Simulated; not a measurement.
# Ag5Sr, a composed functional: a self-consistent calculation at fixed positions

Program: an electronic-structure code (development build), plane waves with its own PAW datasets. The cell matches entry 1509930 of the Crystallography Open Database, at 0.987 times its volume per atom.

## Input

Lengths are in Å, energies in eV and positions fractional. Keys for the starting density, mixing and convergence are left out.

```yaml
crystal:
  lattice:
    - [5.62001844, 0.0, 0.0]
    - [-2.81000922, 4.86708135, 0.0]
    - [0.0, 0.0, 4.61132272]
  atoms:
    - { symbol: Ag, position: [0.5, 0.0, 0.5] }
    - { symbol: Ag, position: [0.5, 0.5, 0.5] }
    - { symbol: Ag, position: [0.0, 0.5, 0.5] }
    - { symbol: Sr, position: [0.0, 0.0, 0.0] }
    - { symbol: Ag, position: [0.3333, 0.6667, 0.0] }
    - { symbol: Ag, position: [0.6666, 0.3333, 0.0] }
kpoints:
  mp_grid: { grid: [4, 4, 4], shift: [0.0, 0.0, 0.0] }
magnetization:
  spin_polarized: false
scf:
  occupations: { method: fermi_dirac }
  lower_state_search: "off"
hamiltonian:
  pseudopotentials: { kind: paw }
  xc:
    exchange: { pbe: { weight: 1.0, kappa: 0.745, mu: 0.1955 } }
    correlation: lyp
basis:
  ecutwfc: 420
```

## Result

- Free energy: -41367.8982 eV per cell, -6894.6497 eV per atom (its zero depends on the PAW datasets)
- Energy extrapolated to zero smearing: -41367.8482 eV per cell
- Valence electrons: 105
- k-points at the start of the run: 21
- Spin: not polarised

Electrons near each atom are the smooth valence density's integral over a sphere (radii in Å: Ag 1.40, Sr 1.40). The spheres may overlap, only waves up to 11 Å⁻¹ are summed, and the values aren't ionic charges.

| Atom | Electrons |
|---|---|
| Ag 1 | 18.16 |
| Ag 2 | 18.15 |
| Ag 3 | 18.15 |
| Sr 4 | 8.02 |
| Ag 5 | 18.15 |
| Ag 6 | 18.15 |

Long-wave Fourier components of the smooth valence density, as its integral over the cell times exp(-iG·r), in electrons:

| h k l | d, Å | Re | Im |
|---|---|---|---|
| 0 1 0 | 4.867 | -25.2 | 0.00 |
| 1 0 0 | 4.867 | -25.2 | -0.01 |
| 1 -1 0 | 4.867 | -25.2 | -0.01 |
| 0 0 1 | 4.611 | -8.99 | 0.00 |
| 0 1 1 | 3.348 | 5.21 | 0.00 |
| 0 1 -1 | 3.348 | 5.21 | 0.00 |
| 1 0 1 | 3.348 | 5.20 | 0.00 |
| 1 0 -1 | 3.348 | 5.20 | 0.00 |
| 1 -1 1 | 3.348 | 5.20 | 0.00 |
| 1 -1 -1 | 3.348 | 5.20 | 0.00 |
| 1 1 0 | 2.810 | 16.2 | 0.01 |
| 1 -2 0 | 2.810 | 16.2 | 0.01 |
| 2 -1 0 | 2.810 | 16.2 | 0.02 |
| 0 2 0 | 2.433 | 24.5 | 0.00 |

This state isn't known to be the ground state.
